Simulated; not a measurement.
# Cu2Sc2O4, r2SCAN +U: a self-consistent calculation at fixed positions

Program: an electronic-structure code (development build), plane waves with its own PAW datasets. The cell matches entry 4000165 of the Crystallography Open Database, at 0.982 times its volume per atom.

## Input

Lengths are in Å, energies in eV and positions fractional. Keys for the starting density, mixing and convergence are left out.

```yaml
crystal:
  lattice:
    - [3.21220421, 0.0, 0.0]
    - [-1.6061021, 2.78184936, 0.0]
    - [0.0, 0.0, 11.34982134]
  atoms:
    - { symbol: Cu, position: [0.3333, 0.6667, 0.25] }
    - { symbol: Cu, position: [0.6666, 0.3333, 0.75] }
    - { symbol: Sc, position: [0.0, 0.0, 0.0] }
    - { symbol: Sc, position: [0.0, 0.0, 0.5] }
    - { symbol: O, position: [0.3333, 0.6667, 0.08976] }
    - { symbol: O, position: [0.6666, 0.3333, 0.58976] }
    - { symbol: O, position: [0.3333, 0.6667, 0.41024] }
    - { symbol: O, position: [0.6667, 0.3334, 0.91024] }
kpoints:
  mp_grid: { grid: [6, 6, 2], shift: [0.0, 0.0, 0.5] }
magnetization:
  spin_polarized: true
scf:
  occupations: { method: cold, width: 0.0365 }
hamiltonian:
  pseudopotentials: { kind: paw }
  xc: r2scan
  hubbard:
    projectors: all-electron-ortho-atomic
    sites: [{ species: Cu, l: d, u_eff: 1.12 }]
basis:
  ecutwfc: 500
```

## Result

- Free energy: -19828.0309 eV per cell, -2478.5039 eV per atom (its zero depends on the PAW datasets)
- Energy extrapolated to zero smearing: -19828.0309 eV per cell
- Valence electrons: 84
- k-points at the start of the run: 36
- Spin: collinear, with every site's spin moment under 0.01 μB

Electrons near each atom are the smooth valence density's integral over a sphere (radii in Å: Cu 1.40, Sc 1.40, O 0.95). The spheres may overlap, only waves up to 11 Å⁻¹ are summed, and the values aren't ionic charges.

| Atom | Electrons |
|---|---|
| Cu 1 | 19.07 |
| Cu 2 | 19.07 |
| Sc 3 | 9.95 |
| Sc 4 | 9.95 |
| O 5 | 5.82 |
| O 6 | 5.82 |
| O 7 | 5.82 |
| O 8 | 5.82 |

Long-wave Fourier components of the smooth valence density, as its integral over the cell times exp(-iG·r), in electrons:

| h k l | d, Å | Re | Im |
|---|---|---|---|
| 0 0 2 | 5.675 | -7.23 | 0.00 |
| 0 0 4 | 2.837 | 29.5 | 0.00 |
| 1 0 0 | 2.782 | -11.0 | -0.01 |
| 1 -1 0 | 2.782 | -11.0 | -0.01 |
| 0 1 0 | 2.782 | -10.9 | 0.00 |
| 1 0 1 | 2.702 | -31.7 | -0.01 |
| 1 0 -1 | 2.702 | 31.7 | 0.01 |
| 1 -1 1 | 2.702 | 31.7 | 0.01 |
| 1 -1 -1 | 2.702 | -31.7 | -0.01 |
| 0 1 1 | 2.702 | 31.7 | 0.00 |
| 0 1 -1 | 2.702 | -31.7 | 0.00 |
| 1 0 2 | 2.498 | 20.5 | 0.01 |
| 1 0 -2 | 2.498 | 20.5 | 0.00 |
| 1 -1 2 | 2.498 | 20.5 | 0.00 |

This state isn't known to be the ground state.
